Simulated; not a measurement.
# GeMn3, a composed functional: a self-consistent calculation at fixed positions

Program: an electronic-structure code (development build), plane waves with its own PAW datasets. The cell is strained, with displaced atoms. It was generated, and needn't be a real material.

## Input

Lengths are in Å, energies in eV and positions fractional. Keys for the starting density, mixing and convergence are left out.

```yaml
crystal:
  lattice:
    - [3.790999, -0.024942, -0.029829]
    - [-0.024942, 3.971262, 0.167227]
    - [-0.029829, 0.167227, 3.857806]
  atoms:
    - { symbol: Ge, position: [0.989647, 0.026846, 0.99915] }
    - { symbol: Mn, position: [0.974929, 0.536409, 0.516009], spin: 4.5 }
    - { symbol: Mn, position: [0.466466, 0.98322, 0.491177], spin: 4.5 }
    - { symbol: Mn, position: [0.479618, 0.479556, 0.971797], spin: 4.5 }
kpoints:
  mp_grid: { grid: [5, 5, 5], shift: [0, 0, 0] }
magnetization:
  spin_polarized: true
scf:
  occupations: { method: fermi_dirac }
hamiltonian:
  pseudopotentials: { kind: paw }
  xc:
    exchange: pbe
    correlation: pbe
    exx: { coeff: 0.481, omega: 0.258 }
basis:
  ecutwfc: 420
```

## Result

- Free energy: -15990.9066 eV per cell, -3997.7267 eV per atom (its zero depends on the PAW datasets)
- Energy extrapolated to zero smearing: -15990.8889 eV per cell
- Valence electrons: 59
- k-points at the start of the run: 63
- Spin: collinear
- Total spin moment of the cell: about 4.4 μB

Electrons near each atom are the smooth valence density's integral over a sphere (radii in Å: Ge 1.40, Mn 1.40). The spheres may overlap, only waves up to 11 Å⁻¹ are summed, and the values aren't ionic charges. The spin moments are the program's own, from other spheres that don't overlap.

| Atom | Electrons | Spin moment, μB |
|---|---|---|
| Ge 1 | 13.32 | -0.03 |
| Mn 2 | 14.38 | -4.28 |
| Mn 3 | 14.36 | 4.28 |
| Mn 4 | 14.35 | 4.29 |

Long-wave Fourier components of the smooth valence density, as the integral over the cell of the density times exp(-iG·r), in electrons:

| h k l | d, Å | Re | Im |
|---|---|---|---|
| 0 1 0 | 3.960 | -0.59 | 0.56 |
| 0 0 1 | 3.847 | -0.88 | 2.67 |
| 1 0 0 | 3.791 | -0.54 | -1.40 |
| 0 1 1 | 2.885 | -0.61 | -9.54 |
| 1 -1 0 | 2.755 | 0.03 | -2.58 |
| 1 1 0 | 2.722 | -0.35 | -0.80 |
| 1 0 -1 | 2.720 | -0.28 | 0.06 |
| 1 0 1 | 2.680 | -0.38 | -0.25 |
| 0 1 -1 | 2.649 | -0.71 | -2.80 |
| 1 -1 -1 | 2.318 | 32.6 | 4.77 |
| 1 1 1 | 2.274 | 31.8 | 4.40 |
| 1 1 -1 | 2.174 | 31.7 | 2.14 |
| 1 -1 1 | 2.169 | 31.3 | 6.82 |
| 0 2 0 | 1.980 | 28.0 | -2.20 |

This state isn't known to be the ground state.
